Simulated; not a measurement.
# Cm2Cl6, a composed functional: a self-consistent calculation at fixed positions

Program: an electronic-structure code (development build), plane waves with its own PAW datasets. The cell is a crystal's, with a point defect. It was generated, and needn't be a real material.

## Input

Lengths are in Å, energies in eV and positions fractional. Keys for the starting density, mixing and convergence are left out.

```yaml
crystal:
  lattice:
    - [3.735673, 6.512443, 0.013427]
    - [-3.726021, 6.50687, -0.009088]
    - [0.012778, 0.001422, 4.251595]
  atoms:
    - { symbol: Cm, position: [0.330201, 0.332959, 0.236213] }
    - { symbol: Cl, position: [0.673318, 0.664774, 0.763338] }
    - { symbol: Cl, position: [0.404368, 0.896684, 0.274171] }
    - { symbol: Cl, position: [0.09093, 0.296573, 0.740621] }
    - { symbol: Cl, position: [0.688079, 0.392247, 0.252653] }
    - { symbol: Cl, position: [0.606137, 0.084638, 0.74228] }
    - { symbol: Cl, position: [0.916137, 0.688869, 0.251542] }
    - { symbol: Cm, position: [0.30767, 0.60194, 0.747147] }
kpoints:
  mp_grid: { grid: [3, 3, 4], shift: [0.0, 0.0, 0.5] }
magnetization:
  spin_polarized: false
scf:
  occupations: { method: fermi_dirac }
  lower_state_search: "off"
hamiltonian:
  pseudopotentials: { kind: paw }
  xc: { exchange: b88, correlation: vwn5 }
basis:
  ecutwfc: 420
```

## Result

- Free energy: -39341.1339 eV per cell, -4917.6417 eV per atom (its zero depends on the PAW datasets)
- Energy extrapolated to zero smearing: -39340.6266 eV per cell
- Valence electrons: 78
- k-points at the start of the run: 18
- Spin: not polarised

Electrons near each atom are the smooth valence density's integral over a sphere (radii in Å: Cm 1.40, Cl 1.28). The spheres may overlap, only waves up to 11 Å⁻¹ are summed, and the values aren't ionic charges.

| Atom | Electrons |
|---|---|
| Cm 1 | 15.53 |
| Cl 2 | 6.09 |
| Cl 3 | 6.15 |
| Cl 4 | 6.19 |
| Cl 5 | 6.15 |
| Cl 6 | 6.19 |
| Cl 7 | 6.16 |
| Cm 8 | 15.49 |

Long-wave Fourier components of the smooth valence density, as its integral over the cell times exp(-iG·r), in electrons:

| h k l | d, Å | Re | Im |
|---|---|---|---|
| 1 1 0 | 6.510 | -6.55 | 12.8 |
| 1 0 0 | 6.478 | -17.3 | -16.4 |
| 0 1 0 | 6.470 | -21.6 | -2.43 |
| 0 0 1 | 4.252 | -0.13 | -0.03 |
| 2 1 0 | 3.754 | 7.41 | -6.54 |
| 1 2 0 | 3.749 | -0.77 | -0.20 |
| 1 -1 0 | 3.731 | 4.62 | 7.65 |
| 1 0 1 | 3.563 | 0.21 | 0.90 |
| 0 1 -1 | 3.561 | 8.60 | 0.87 |
| 1 1 1 | 3.561 | 2.08 | 9.97 |
| 1 1 -1 | 3.558 | -2.91 | -7.89 |
| 1 0 -1 | 3.545 | -0.41 | -1.02 |
| 0 1 1 | 3.545 | -10.7 | -2.25 |
| 2 2 0 | 3.255 | -4.88 | 0.25 |

This state isn't known to be the ground state.
